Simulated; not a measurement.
# Ir4C2B4Ce2, r2SCAN +U: a self-consistent calculation at fixed positions

Program: an electronic-structure code (development build), plane waves with its own PAW datasets. The cell is strained, with displaced atoms. It was generated, and needn't be a real material.

## Input

Lengths are in Å, energies in eV and positions fractional. Keys for the starting density, mixing and convergence are left out.

```yaml
crystal:
  lattice:
    - [-0.143301, 7.796425, -0.058249]
    - [3.79725, -0.071651, -0.019524]
    - [1.889067, 1.952465, -5.182689]
  atoms:
    - { symbol: Ir, position: [0.382522, 0.264477, 0.497175] }
    - { symbol: Ir, position: [0.872853, 0.236803, 0.508429] }
    - { symbol: Ir, position: [0.124534, 0.74118, 0.510408] }
    - { symbol: Ir, position: [0.623695, 0.753439, 0.484668] }
    - { symbol: C, position: [0.004238, 0.014849, 0.001401] }
    - { symbol: C, position: [0.492186, 0.003425, 0.010591] }
    - { symbol: B, position: [0.065501, 0.106263, 0.703125] }
    - { symbol: B, position: [0.56867, 0.152646, 0.72615] }
    - { symbol: B, position: [0.426719, 0.879332, 0.274755] }
    - { symbol: B, position: [0.915793, 0.82814, 0.291821] }
    - { symbol: Ce, position: [0.246865, 0.487737, 0.00043] }
    - { symbol: Ce, position: [0.75065, 0.498765, 0.996793] }
kpoints:
  mp_grid: { grid: [3, 5, 4], shift: [0.5, 0.0, 0.5] }
magnetization:
  spin_polarized: false
scf:
  occupations: { method: fermi_dirac }
hamiltonian:
  pseudopotentials: { kind: paw }
  xc: r2scan
  hubbard:
    projectors: all-electron-ortho-atomic
    sites: [{ species: Ce, l: f, u_eff: 5.98 }]
basis:
  ecutwfc: 500
```

## Result

- Free energy: -62106.6717 eV per cell, -5175.5560 eV per atom (its zero depends on the PAW datasets)
- Energy extrapolated to zero smearing: -62106.5721 eV per cell
- Valence electrons: 112
- k-points at the start of the run: 30
- Spin: not polarised

Electrons near each atom are the smooth valence density's integral over a sphere (radii in Å: Ir 1.40, C 1.06, B 1.15, Ce 1.40). The spheres may overlap, only waves up to 11 Å⁻¹ are summed, and the values aren't ionic charges.

| Atom | Electrons |
|---|---|
| Ir 1 | 16.38 |
| Ir 2 | 16.42 |
| Ir 3 | 16.42 |
| Ir 4 | 16.42 |
| C 5 | 4.15 |
| C 6 | 4.42 |
| B 7 | 3.53 |
| B 8 | 3.48 |
| B 9 | 3.78 |
| B 10 | 3.50 |
| Ce 11 | 9.24 |
| Ce 12 | 9.24 |

Eigenvalues of the Hubbard occupation matrices (for one spin):

- Ce 11 4f: 0.01 0.01 0.01 0.01 0.01 0.04 0.31
- Ce 12 4f: 0.01 0.01 0.01 0.01 0.02 0.03 0.32

Long-wave Fourier components of the smooth valence density, as its integral over the cell times exp(-iG·r), in electrons:

| h k l | d, Å | Re | Im |
|---|---|---|---|
| 1 0 0 | 7.252 | -0.53 | 0.54 |
| 1 0 1 | 5.196 | 1.10 | 1.81 |
| 0 0 1 | 5.158 | -34.8 | -0.07 |
| 2 0 1 | 3.663 | -3.50 | -0.10 |
| 2 0 0 | 3.626 | -0.80 | 0.20 |
| 1 0 -1 | 3.623 | -0.34 | -2.88 |
| 0 1 1 | 3.574 | -0.59 | -0.98 |
| 0 1 0 | 3.550 | -1.93 | -0.53 |
| 1 -1 0 | 3.414 | 0.50 | 0.70 |
| 1 1 1 | 3.328 | -2.72 | 0.24 |
| 1 -1 -1 | 3.097 | -1.17 | 0.01 |
| 1 1 0 | 3.002 | 0.59 | 1.91 |
| 1 0 2 | 2.771 | -1.64 | -2.90 |
| 2 -1 0 | 2.771 | -19.8 | 0.91 |

This state isn't known to be the ground state.
